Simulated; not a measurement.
# Cd2Rh4O8, r2SCAN: a self-consistent calculation at fixed positions

Program: an electronic-structure code (development build), plane waves with its own PAW datasets. The cell is strained, with displaced atoms. It was generated, and needn't be a real material.

## Input

Lengths are in Å, energies in eV and positions fractional. Keys for the starting density, mixing and convergence are left out.

```yaml
crystal:
  lattice:
    - [-0.084269, 4.336564, 4.431815]
    - [4.333048, -0.007735, 4.355281]
    - [4.320082, 4.247064, 0.005231]
  atoms:
    - { symbol: Cd, position: [0.990388, 0.023386, 0.985496] }
    - { symbol: Cd, position: [0.239504, 0.247943, 0.267545] }
    - { symbol: Rh, position: [0.613232, 0.638836, 0.611611] }
    - { symbol: Rh, position: [0.124506, 0.636088, 0.616243] }
    - { symbol: Rh, position: [0.61559, 0.62455, 0.135821] }
    - { symbol: Rh, position: [0.618259, 0.128582, 0.624744] }
    - { symbol: O, position: [0.389352, 0.391713, 0.391087] }
    - { symbol: O, position: [0.410259, 0.863849, 0.860225] }
    - { symbol: O, position: [0.383481, 0.406518, 0.817114] }
    - { symbol: O, position: [0.858128, 0.416571, 0.856149] }
    - { symbol: O, position: [0.804456, 0.396054, 0.405253] }
    - { symbol: O, position: [0.866836, 0.850711, 0.853377] }
    - { symbol: O, position: [0.400568, 0.817549, 0.378423] }
    - { symbol: O, position: [0.859631, 0.846989, 0.43582] }
kpoints:
  mp_grid: { grid: [4, 4, 4], shift: [0.5, 0.0, 0.0] }
magnetization:
  spin_polarized: false
scf:
  occupations: { method: fermi_dirac }
  lower_state_search: "off"
hamiltonian:
  pseudopotentials: { kind: paw }
  xc: r2scan
basis:
  ecutwfc: 500
```

## Result

- Free energy: -46738.9128 eV per cell, -3338.4938 eV per atom (its zero depends on the PAW datasets)
- Energy extrapolated to zero smearing: -46738.9120 eV per cell
- Valence electrons: 156
- k-points at the start of the run: 32
- Spin: not polarised

Electrons near each atom are the smooth valence density's integral over a sphere (radii in Å: Cd 1.40, Rh 1.40, O 0.95). The spheres may overlap, only waves up to 11 Å⁻¹ are summed, and the values aren't ionic charges.

| Atom | Electrons |
|---|---|
| Cd 1 | 18.99 |
| Cd 2 | 18.80 |
| Rh 3 | 16.85 |
| Rh 4 | 16.83 |
| Rh 5 | 16.80 |
| Rh 6 | 16.68 |
| O 7 | 5.77 |
| O 8 | 5.71 |
| O 9 | 5.73 |
| O 10 | 5.73 |
| O 11 | 5.78 |
| O 12 | 5.73 |
| O 13 | 5.83 |
| O 14 | 5.75 |

Long-wave Fourier components of the smooth valence density, as its integral over the cell times exp(-iG·r), in electrons:

| h k l | d, Å | Re | Im |
|---|---|---|---|
| 1 0 0 | 5.121 | -8.44 | 6.70 |
| 0 1 0 | 5.003 | -7.18 | 7.14 |
| 1 1 1 | 4.990 | -7.67 | -7.16 |
| 0 0 1 | 4.981 | -12.1 | 7.90 |
| 1 1 0 | 4.390 | 2.18 | -2.74 |
| 0 1 1 | 4.367 | 2.16 | 0.51 |
| 1 0 1 | 4.294 | 2.42 | 3.52 |
| 1 0 -1 | 3.121 | 29.3 | -1.07 |
| 2 1 1 | 3.099 | 29.0 | 0.57 |
| 1 -1 0 | 3.097 | 28.7 | 3.77 |
| 1 2 1 | 3.072 | 28.8 | -4.38 |
| 0 1 -1 | 3.042 | 28.3 | -4.97 |
| 1 1 2 | 3.029 | 28.7 | -0.11 |
| 2 1 0 | 2.672 | 22.6 | 25.8 |

This state isn't known to be the ground state.
